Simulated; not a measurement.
# Nb2S2F, a composed functional: a self-consistent calculation at fixed positions

Program: an electronic-structure code (development build), plane waves with its own PAW datasets. The cell is a known structure type with other elements put in, at an estimated volume. It was generated, and needn't be a real material.

## Input

Lengths are in Å, energies in eV and positions fractional. Keys for the starting density, mixing and convergence are left out.

```yaml
crystal:
  lattice:
    - [3.329075, 0.0, 0.0]
    - [-1.664538, 2.883067, 0.0]
    - [0.0, 0.0, 8.70407]
  atoms:
    - { symbol: Nb, position: [0.3333, 0.6667, 0.141], spin: -1.0 }
    - { symbol: Nb, position: [0.6667, 0.3333, 0.859], spin: 1.0 }
    - { symbol: S, position: [0.3333, 0.6667, 0.667] }
    - { symbol: S, position: [0.6667, 0.3333, 0.333] }
    - { symbol: F, position: [0.0, 0.0, 0.0] }
kpoints:
  mp_grid: { grid: [6, 6, 2], shift: [0, 0, 0] }
magnetization:
  spin_polarized: true
scf:
  occupations: { method: fermi_dirac, width: 0.0125 }
hamiltonian:
  pseudopotentials: { kind: paw }
  xc: { preset: r2scan0, exx: 0.183 }
basis:
  ecutwfc: 500
```

## Result

- Free energy: -11747.6001 eV per cell, -2349.5200 eV per atom (its zero depends on the PAW datasets)
- Energy extrapolated to zero smearing: -11747.5999 eV per cell
- Valence electrons: 45
- k-points at the start of the run: 26
- Spin: collinear
- Total spin moment of the cell: about -0.1 μB

Electrons near each atom are the smooth valence density's integral over a sphere (radii in Å: Nb 1.40, S 1.32, F 0.96). The spheres may overlap, only waves up to 11 Å⁻¹ are summed, and the values aren't ionic charges. The spin moments are the program's own, from other spheres that don't overlap.

| Atom | Electrons | Spin moment, μB |
|---|---|---|
| Nb 1 | 11.33 | -0.02 |
| Nb 2 | 11.33 | -0.02 |
| S 3 | 5.35 | 0.00 |
| S 4 | 5.35 | 0.00 |
| F 5 | 6.88 | 0.00 |

Long-wave Fourier components of the smooth valence density, as its integral over the cell times exp(-iG·r), in electrons:

| h k l | d, Å | Re | Im |
|---|---|---|---|
| 0 0 1 | 8.704 | 16.2 | 0.00 |
| 0 0 2 | 4.352 | -1.74 | 0.00 |
| 0 0 3 | 2.901 | -1.20 | 0.00 |
| 0 1 0 | 2.883 | -3.78 | 0.00 |
| 1 0 0 | 2.883 | -3.78 | 0.00 |
| 1 -1 0 | 2.883 | -3.78 | 0.00 |
| 0 1 1 | 2.737 | 7.01 | 0.00 |
| 0 1 -1 | 2.737 | -2.54 | 0.00 |
| 1 0 1 | 2.737 | -2.54 | 0.00 |
| 1 0 -1 | 2.737 | 7.01 | 0.00 |
| 1 -1 1 | 2.737 | 7.01 | 0.00 |
| 1 -1 -1 | 2.737 | -2.53 | 0.00 |
| 0 1 2 | 2.404 | 17.3 | 0.00 |
| 0 1 -2 | 2.404 | -4.33 | 0.00 |

This state isn't known to be the ground state.
